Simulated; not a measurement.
# Si2Ru2Dy, PBE: a self-consistent calculation at fixed positions

Program: an electronic-structure code (development build), plane waves with its own PAW datasets. The cell is a known structure type with other elements put in, then strained and with its atoms displaced. It was generated, and needn't be a real material.

## Input

Lengths are in Å, energies in eV and positions fractional. Keys for the starting density, mixing and convergence are left out.

```yaml
crystal:
  lattice:
    - [-0.004725, 3.987649, -0.009039]
    - [3.989711, -0.004725, 0.00258]
    - [1.989298, 2.002658, -4.945548]
  atoms:
    - { symbol: Si, position: [0.352499, 0.35318, 0.251926] }
    - { symbol: Si, position: [0.645909, 0.647614, 0.741745] }
    - { symbol: Ru, position: [0.757689, 0.27756, 0.492685] }
    - { symbol: Ru, position: [0.242321, 0.726519, 0.499338] }
    - { symbol: Dy, position: [0.983665, 0.007836, 0.986411] }
kpoints:
  mp_grid: { grid: [5, 5, 4], shift: [0.0, 0.0, 0.5] }
magnetization:
  spin_polarized: false
scf:
  occupations: { method: fermi_dirac }
  lower_state_search: "off"
hamiltonian:
  pseudopotentials: { kind: paw }
  xc: pbe
basis:
  ecutwfc: 420
```

## Result

- Free energy: -23634.3504 eV per cell, -4726.8701 eV per atom (its zero depends on the PAW datasets)
- Energy extrapolated to zero smearing: -23633.9422 eV per cell
- Valence electrons: 60
- k-points at the start of the run: 50
- Spin: not polarised

Electrons near each atom are the smooth valence density's integral over a sphere (radii in Å: Si 1.40, Ru 1.40, Dy 1.40). The spheres may overlap, only waves up to 11 Å⁻¹ are summed, and the values aren't ionic charges.

| Atom | Electrons |
|---|---|
| Si 1 | 4.18 |
| Si 2 | 4.19 |
| Ru 3 | 15.66 |
| Ru 4 | 15.66 |
| Dy 5 | 17.94 |

Long-wave Fourier components of the smooth valence density, as its integral over the cell times exp(-iG·r), in electrons:

| h k l | d, Å | Re | Im |
|---|---|---|---|
| 0 0 1 | 4.942 | -10.2 | 0.74 |
| 1 0 1 | 3.704 | 10.8 | 2.63 |
| 0 1 0 | 3.701 | 8.68 | -0.66 |
| 0 1 1 | 3.698 | 14.9 | 0.51 |
| 1 0 0 | 3.692 | 13.4 | 1.48 |
| 1 -1 0 | 2.824 | -4.38 | 1.62 |
| 1 1 1 | 2.817 | -4.19 | 1.50 |
| 1 0 2 | 2.546 | 11.6 | 3.04 |
| 0 1 -1 | 2.542 | 15.0 | -1.62 |
| 0 1 2 | 2.539 | 9.91 | 1.30 |
| 1 0 -1 | 2.534 | 10.9 | 0.21 |
| 0 0 2 | 2.471 | 25.1 | 2.57 |
| 1 -1 1 | 2.456 | 25.8 | 3.10 |
| 1 1 2 | 2.450 | 25.9 | 2.95 |

This state isn't known to be the ground state.
